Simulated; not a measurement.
# La2Co4, HSE06: a self-consistent calculation at fixed positions

Program: an electronic-structure code (development build), plane waves with its own PAW datasets. The cell is a known structure type with other elements put in, then strained and with its atoms displaced. It was generated, and needn't be a real material.

## Input

Lengths are in Å, energies in eV and positions fractional. Keys for the starting density, mixing and convergence are left out.

```yaml
crystal:
  lattice:
    - [-0.06948, 3.86018, 3.881669]
    - [3.804622, -0.030795, 3.842983]
    - [3.794061, 3.810935, -0.020234]
  atoms:
    - { symbol: La, position: [0.022761, 0.996087, 0.979224] }
    - { symbol: La, position: [0.250937, 0.27003, 0.224707] }
    - { symbol: Co, position: [0.610397, 0.641555, 0.624723] }
    - { symbol: Co, position: [0.109405, 0.585448, 0.63783] }
    - { symbol: Co, position: [0.683337, 0.576353, 0.147858] }
    - { symbol: Co, position: [0.590512, 0.140512, 0.634296] }
kpoints:
  mp_grid: { grid: [2, 2, 2], shift: [0, 0, 0] }
magnetization:
  spin_polarized: false
scf:
  occupations: { method: fermi_dirac, width: 0.0868 }
hamiltonian:
  pseudopotentials: { kind: paw }
  xc: hse06
basis:
  ecutwfc: 420
```

## Result

The hybrid ran on the mesh above. Its free energy and density were then corrected to a 4×4×4 mesh, by adding the change that a PBE run showed between the two meshes.

- Free energy: -33001.1335 eV per cell, -5500.1889 eV per atom (its zero depends on the PAW datasets)
- Valence electrons: 90
- k-points at the start of the run: 8
- Spin: not polarised

Electrons near each atom are the smooth valence density's integral over a sphere (radii in Å: La 1.40, Co 1.39). The spheres may overlap, only waves up to 11 Å⁻¹ are summed, and the values aren't ionic charges.

| Atom | Electrons |
|---|---|
| La 1 | 8.28 |
| La 2 | 8.28 |
| Co 3 | 16.49 |
| Co 4 | 16.56 |
| Co 5 | 16.54 |
| Co 6 | 16.53 |

Long-wave Fourier components of the smooth valence density, as its integral over the cell times exp(-iG·r), in electrons:

| h k l | d, Å | Re | Im |
|---|---|---|---|
| 1 0 0 | 4.509 | -11.8 | 13.9 |
| 0 1 0 | 4.449 | -20.0 | 7.99 |
| 0 0 1 | 4.433 | -13.4 | 15.2 |
| 1 1 1 | 4.402 | -12.5 | -15.0 |
| 1 1 0 | 3.872 | -7.57 | -0.85 |
| 1 0 1 | 3.850 | 10.3 | -2.52 |
| 0 1 1 | 3.833 | 0.75 | 0.59 |
| 1 -1 0 | 2.745 | 4.42 | -7.25 |
| 1 0 -1 | 2.745 | 6.43 | 3.44 |
| 2 1 1 | 2.736 | 4.99 | -8.85 |
| 0 1 -1 | 2.724 | 6.82 | -3.40 |
| 1 2 1 | 2.704 | 4.89 | 8.70 |
| 1 1 2 | 2.689 | 6.77 | 7.45 |
| 2 1 0 | 2.349 | 18.7 | 14.3 |

This state isn't known to be the ground state.
